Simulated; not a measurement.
# Al4N3, a composed functional: a self-consistent calculation at fixed positions

Program: an electronic-structure code (development build), plane waves with its own PAW datasets. The cell is a crystal's, with a point defect. It was generated, and needn't be a real material.

## Input

Lengths are in Å, energies in eV and positions fractional. Keys for the starting density, mixing and convergence are left out.

```yaml
crystal:
  lattice:
    - [-1.959437, -0.045623, 1.944873]
    - [2.043422, -3.998423, 2.120104]
    - [1.999078, 3.862832, 1.893267]
  atoms:
    - { symbol: Al, position: [0.057283, 0.993374, 0.972891] }
    - { symbol: Al, position: [0.998009, 0.472844, 0.471021] }
    - { symbol: Al, position: [0.502708, 0.009816, 0.509511] }
    - { symbol: Al, position: [0.512451, 0.510693, 0.012079] }
    - { symbol: "N", position: [0.056658, 0.278515, 0.750003] }
    - { symbol: "N", position: [0.978997, 0.768692, 0.25953] }
    - { symbol: "N", position: [0.514135, 0.722152, 0.734063] }
kpoints:
  mp_grid: { grid: [6, 4, 4], shift: [0.0, 0.0, 0.5] }
magnetization:
  spin_polarized: false
scf:
  occupations: { method: fermi_dirac }
  lower_state_search: "off"
hamiltonian:
  pseudopotentials: { kind: paw }
  xc: { exchange: pbe, correlation: lda }
basis:
  ecutwfc: 420
```

## Result

- Free energy: -3376.7085 eV per cell, -482.3869 eV per atom (its zero depends on the PAW datasets)
- Energy extrapolated to zero smearing: -3376.6873 eV per cell
- Valence electrons: 27
- k-points at the start of the run: 48
- Spin: not polarised

Electrons near each atom are the smooth valence density's integral over a sphere (radii in Å: Al 1.40, N 1.02). The spheres may overlap, only waves up to 11 Å⁻¹ are summed, and the values aren't ionic charges.

| Atom | Electrons |
|---|---|
| Al 1 | 3.13 |
| Al 2 | 3.38 |
| Al 3 | 3.44 |
| Al 4 | 3.60 |
| N 5 | 5.34 |
| N 6 | 5.30 |
| N 7 | 5.31 |

Long-wave Fourier components of the smooth valence density, as its integral over the cell times exp(-iG·r), in electrons:

| h k l | d, Å | Re | Im |
|---|---|---|---|
| 0 1 0 | 4.718 | -1.05 | 4.07 |
| 0 0 1 | 4.506 | -0.68 | 4.06 |
| 0 1 -1 | 3.926 | -3.87 | 1.10 |
| 0 1 1 | 2.846 | 3.21 | -1.81 |
| 1 0 0 | 2.760 | 3.06 | -0.54 |
| 0 2 -1 | 2.423 | -0.24 | 2.55 |
| 1 1 0 | 2.396 | -1.29 | -2.58 |
| 1 0 -1 | 2.381 | -1.07 | 2.94 |
| 1 -1 0 | 2.369 | 1.98 | 2.76 |
| 0 2 0 | 2.359 | -7.89 | 0.72 |
| 0 1 -2 | 2.335 | 0.50 | -2.65 |
| 1 0 1 | 2.327 | 1.23 | -2.91 |
| 1 1 -1 | 2.294 | -7.57 | 1.21 |
| 0 0 2 | 2.253 | -8.01 | -0.23 |

This state isn't known to be the ground state.
